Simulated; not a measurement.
# O2Br3Lu7, r2SCAN: a self-consistent calculation at fixed positions

Program: an electronic-structure code (development build), plane waves with its own PAW datasets. The cell is a known structure type with other elements put in, then strained and with its atoms displaced. It was generated, and needn't be a real material.

## Input

Lengths are in Å, energies in eV and positions fractional. Keys for the starting density, mixing and convergence are left out.

```yaml
crystal:
  lattice:
    - [-0.003182, 4.541928, 0.013472]
    - [4.503042, -0.003182, -0.029061]
    - [2.32775, 2.233297, -12.143485]
  atoms:
    - { symbol: O, position: [0.091275, 0.093079, 0.810552] }
    - { symbol: O, position: [0.906341, 0.893101, 0.196904] }
    - { symbol: Br, position: [0.296931, 0.328634, 0.396637] }
    - { symbol: Br, position: [0.708568, 0.685023, 0.616345] }
    - { symbol: Lu, position: [0.579628, 0.070791, 0.83004] }
    - { symbol: Lu, position: [0.045161, 0.604692, 0.800937] }
    - { symbol: Lu, position: [0.38023, 0.907122, 0.183636] }
    - { symbol: Lu, position: [0.872458, 0.415231, 0.185474] }
    - { symbol: Lu, position: [0.977948, 0.035561, 0.995797] }
    - { symbol: Br, position: [0.531271, 0.501731, 0.991043] }
    - { symbol: Lu, position: [0.160458, 0.233927, 0.638292] }
    - { symbol: Lu, position: [0.810708, 0.787148, 0.364792] }
kpoints:
  mp_grid: { grid: [4, 4, 2], shift: [0.0, 0.0, 0.0] }
magnetization:
  spin_polarized: false
scf:
  occupations: { method: fermi_dirac, width: 0.0148 }
  lower_state_search: "off"
hamiltonian:
  pseudopotentials: { kind: paw }
  xc: r2scan
basis:
  ecutwfc: 500
```

## Result

- Free energy: -112724.2262 eV per cell, -9393.6855 eV per atom (its zero depends on the PAW datasets)
- Energy extrapolated to zero smearing: -112724.2216 eV per cell
- Valence electrons: 208
- k-points at the start of the run: 20
- Spin: not polarised

Electrons near each atom are the smooth valence density's integral over a sphere (radii in Å: O 0.95, Br 1.40, Lu 1.40). The spheres may overlap, only waves up to 11 Å⁻¹ are summed, and the values aren't ionic charges.

| Atom | Electrons |
|---|---|
| O 1 | 5.86 |
| O 2 | 5.88 |
| Br 3 | 6.11 |
| Br 4 | 6.13 |
| Lu 5 | 23.21 |
| Lu 6 | 23.24 |
| Lu 7 | 23.20 |
| Lu 8 | 23.19 |
| Lu 9 | 23.17 |
| Br 10 | 6.18 |
| Lu 11 | 23.09 |
| Lu 12 | 23.09 |

Long-wave Fourier components of the smooth valence density, as its integral over the cell times exp(-iG·r), in electrons:

| h k l | d, Å | Re | Im |
|---|---|---|---|
| 0 0 1 | 12.135 | 31.9 | 1.45 |
| 0 0 2 | 6.067 | -45.4 | 1.62 |
| 1 0 0 | 4.469 | 41.7 | 10.3 |
| 1 0 1 | 4.460 | 30.5 | 12.0 |
| 0 1 1 | 4.438 | 48.5 | -4.27 |
| 0 1 0 | 4.417 | 28.4 | 0.12 |
| 0 0 3 | 4.045 | -20.9 | 1.95 |
| 1 0 -1 | 3.970 | -18.3 | -0.97 |
| 0 1 2 | 3.956 | -15.0 | -0.91 |
| 1 0 2 | 3.950 | -27.4 | -3.15 |
| 0 1 -1 | 3.913 | -6.77 | -4.05 |
| 1 0 -2 | 3.326 | 27.3 | 6.04 |
| 0 1 3 | 3.322 | 24.5 | 0.39 |
| 1 0 3 | 3.307 | 29.1 | -6.34 |

This state isn't known to be the ground state.
